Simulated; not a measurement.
# Rh3BPr, PBE: a self-consistent calculation at fixed positions

Program: an electronic-structure code (development build), plane waves with its own PAW datasets. The cell is a known structure type with other elements put in, then strained and with its atoms displaced. It was generated, and needn't be a real material.

## Input

Lengths are in Å, energies in eV and positions fractional. Keys for the starting density, mixing and convergence are left out.

```yaml
crystal:
  lattice:
    - [4.067728, -0.035133, -0.016438]
    - [-0.035133, 4.104792, 0.022501]
    - [-0.016438, 0.022501, 4.139304]
  atoms:
    - { symbol: Rh, position: [0.982495, 0.481261, 0.502372] }
    - { symbol: Rh, position: [0.488792, 0.998667, 0.498239] }
    - { symbol: Rh, position: [0.479292, 0.478654, 0.017378] }
    - { symbol: B, position: [0.501765, 0.484668, 0.503508] }
    - { symbol: Pr, position: [0.994041, 0.993785, 0.001511] }
kpoints:
  mp_grid: { grid: [5, 5, 4], shift: [0.5, 0.5, 0.0] }
magnetization:
  spin_polarized: false
scf:
  occupations: { method: fermi_dirac }
  lower_state_search: "off"
hamiltonian:
  pseudopotentials: { kind: paw }
  xc: pbe
basis:
  ecutwfc: 420
```

## Result

- Free energy: -26301.8442 eV per cell, -5260.3688 eV per atom (its zero depends on the PAW datasets)
- Energy extrapolated to zero smearing: -26301.6422 eV per cell
- Valence electrons: 67
- k-points at the start of the run: 51
- Spin: not polarised

Electrons near each atom are the smooth valence density's integral over a sphere (radii in Å: Rh 1.40, B 1.15, Pr 1.40). The spheres may overlap, only waves up to 11 Å⁻¹ are summed, and the values aren't ionic charges.

| Atom | Electrons |
|---|---|
| Rh 1 | 16.71 |
| Rh 2 | 16.68 |
| Rh 3 | 16.66 |
| B 4 | 3.69 |
| Pr 5 | 10.68 |

Long-wave Fourier components of the smooth valence density, as the integral over the cell of the density times exp(-iG·r), in electrons:

| h k l | d, Å | Re | Im |
|---|---|---|---|
| 0 0 1 | 4.139 | -7.16 | -1.43 |
| 0 1 0 | 4.104 | -6.86 | -3.09 |
| 1 0 0 | 4.067 | -7.00 | -0.85 |
| 0 1 1 | 2.930 | -3.90 | 0.88 |
| 1 -1 0 | 2.914 | -3.83 | -0.79 |
| 1 0 -1 | 2.913 | -3.49 | -2.94 |
| 0 1 -1 | 2.899 | -3.66 | -0.70 |
| 1 0 1 | 2.890 | -3.85 | -0.27 |
| 1 1 0 | 2.865 | -3.95 | 0.04 |
| 1 -1 -1 | 2.398 | 28.4 | 1.55 |
| 1 -1 1 | 2.368 | 27.9 | -0.44 |
| 1 1 1 | 2.358 | 27.5 | 3.98 |
| 1 1 -1 | 2.353 | 26.9 | 5.85 |
| 0 0 2 | 2.070 | 24.0 | -1.66 |

This state isn't known to be the ground state. Spin polarisation was switched off, and a magnetic state may lie much lower.
